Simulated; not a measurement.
# CoSCN, r2SCAN: a self-consistent calculation at fixed positions

Program: an electronic-structure code (development build), plane waves with its own PAW datasets. The system is an isolated atom, molecule or cluster in a periodic box.

## Input

Lengths are in Å, energies in eV and positions fractional. Keys for the starting density, mixing and convergence are left out.

```yaml
crystal:
  lattice:
    - [12.359419, 0.0, 0.0]
    - [0.0, 12.359419, 0.0]
    - [0.0, 0.0, 12.359419]
  atoms:
    - { symbol: Co, position: [0.5, 0.5, 0.5], spin: 3 }
    - { symbol: S, position: [0.639239508, 0.5, 0.596594696] }
    - { symbol: C, position: [0.362168526, 0.5, 0.5956179] }
    - { symbol: "N", position: [0.285052615, 0.5, 0.649115561] }
kpoints:
  mp_grid: { grid: [1, 1, 1], shift: [0.0, 0.0, 0.0] }
magnetization:
  spin_polarized: true
scf:
  occupations: { method: fermi_dirac }
hamiltonian:
  pseudopotentials: { kind: paw }
  xc: r2scan
basis:
  ecutwfc: 500
```

## Result

- Free energy: -6668.9596 eV per cell, -1667.2399 eV per atom (its zero depends on the PAW datasets)
- Energy extrapolated to zero smearing: -6668.9587 eV per cell
- Valence electrons: 32
- k-points at the start of the run: 1
- Spin: collinear
- Total spin moment of the cell: about 4.0 μB

Electrons near each atom are the smooth valence density's integral over a sphere (radii in Å: Co 1.39, S 1.32, C 1.06, N 1.02). The spheres may overlap, only waves up to 11 Å⁻¹ are summed, and the values aren't ionic charges. The spin moments are the program's own, from other spheres that don't overlap.

| Atom | Electrons | Spin moment, μB |
|---|---|---|
| Co 1 | 16.21 | 2.35 |
| S 2 | 5.11 | 0.57 |
| C 3 | 4.59 | 0.01 |
| N 4 | 5.23 | 0.02 |

Long-wave Fourier components of the smooth valence density, as its integral over the cell times exp(-iG·r), in electrons:

| h k l | d, Å | Re | Im |
|---|---|---|---|
| 0 0 1 | 12.359 | -27.3 | 9.78 |
| 0 1 0 | 12.359 | -31.1 | 0.00 |
| 1 0 0 | 12.359 | -23.5 | -3.53 |
| 0 1 1 | 8.739 | 26.5 | -9.40 |
| 0 1 -1 | 8.739 | 26.5 | 9.40 |
| 1 0 1 | 8.739 | 24.6 | -2.62 |
| 1 0 -1 | 8.739 | 18.3 | 6.12 |
| 1 1 0 | 8.739 | 22.9 | 3.51 |
| 1 -1 0 | 8.739 | 22.9 | 3.51 |
| 1 1 1 | 7.136 | -24.1 | 2.43 |
| 1 1 -1 | 7.136 | -17.8 | -5.95 |
| 1 -1 1 | 7.136 | -24.1 | 2.43 |
| 1 -1 -1 | 7.136 | -17.8 | -5.95 |
| 0 0 2 | 6.180 | 17.0 | -12.6 |

This state isn't known to be the ground state.
